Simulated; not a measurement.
# Ho, PBE: a self-consistent calculation at fixed positions

Program: an electronic-structure code (development build), plane waves with its own PAW datasets. The cell is a known structure type with other elements put in, then strained and with its atoms displaced. It was generated, and needn't be a real material.

## Input

Lengths are in Å, energies in eV and positions fractional. Keys for the starting density, mixing and convergence are left out.

```yaml
crystal:
  lattice:
    - [0.038689, 3.637081, 0.041254]
    - [3.837235, 0.038689, 0.037553]
    - [1.90644, 1.803257, -3.007117]
  atoms:
    - { symbol: Ho, position: [0.02274, 0.037074, 0.913962] }
kpoints:
  mp_grid: { grid: [6, 6, 6], shift: [0.5, 0.0, 0.0] }
magnetization:
  spin_polarized: false
scf:
  occupations: { method: fermi_dirac }
  lower_state_search: "off"
hamiltonian:
  pseudopotentials: { kind: paw }
  xc: pbe
basis:
  ecutwfc: 420
```

## Result

- Free energy: -11316.9669 eV per cell, -11316.9669 eV per atom (its zero depends on the PAW datasets)
- Energy extrapolated to zero smearing: -11316.6078 eV per cell
- Valence electrons: 21
- k-points at the start of the run: 108
- Spin: not polarised

Electrons near each atom are the smooth valence density's integral over a sphere (radii in Å: Ho 1.40). The spheres may overlap, only waves up to 11 Å⁻¹ are summed, and the values aren't ionic charges.

| Atom | Electrons |
|---|---|
| Ho 1 | 18.85 |

Long-wave Fourier components of the smooth valence density, as its integral over the cell times exp(-iG·r), in electrons:

| h k l | d, Å | Re | Im |
|---|---|---|---|
| 0 1 0 | 3.275 | 13.9 | -3.30 |
| 0 1 1 | 3.217 | 13.5 | 4.29 |
| 1 0 0 | 3.153 | 13.8 | -1.99 |
| 1 0 1 | 3.092 | 12.7 | 5.35 |
| 0 0 1 | 3.046 | 11.8 | 7.07 |
| 1 1 1 | 2.666 | 12.4 | 2.06 |
| 1 -1 0 | 2.612 | 12.3 | 1.11 |
| 1 1 0 | 2.037 | 9.08 | -3.58 |
| 1 -1 -1 | 1.985 | 8.51 | -4.12 |
| 1 -1 1 | 1.980 | 7.61 | 5.56 |
| 1 1 2 | 1.977 | 7.16 | 6.10 |
| 0 2 1 | 1.918 | 9.01 | 0.68 |
| 2 0 1 | 1.818 | 8.12 | 2.12 |
| 0 1 -1 | 1.809 | 5.97 | -5.83 |

This state isn't known to be the ground state.
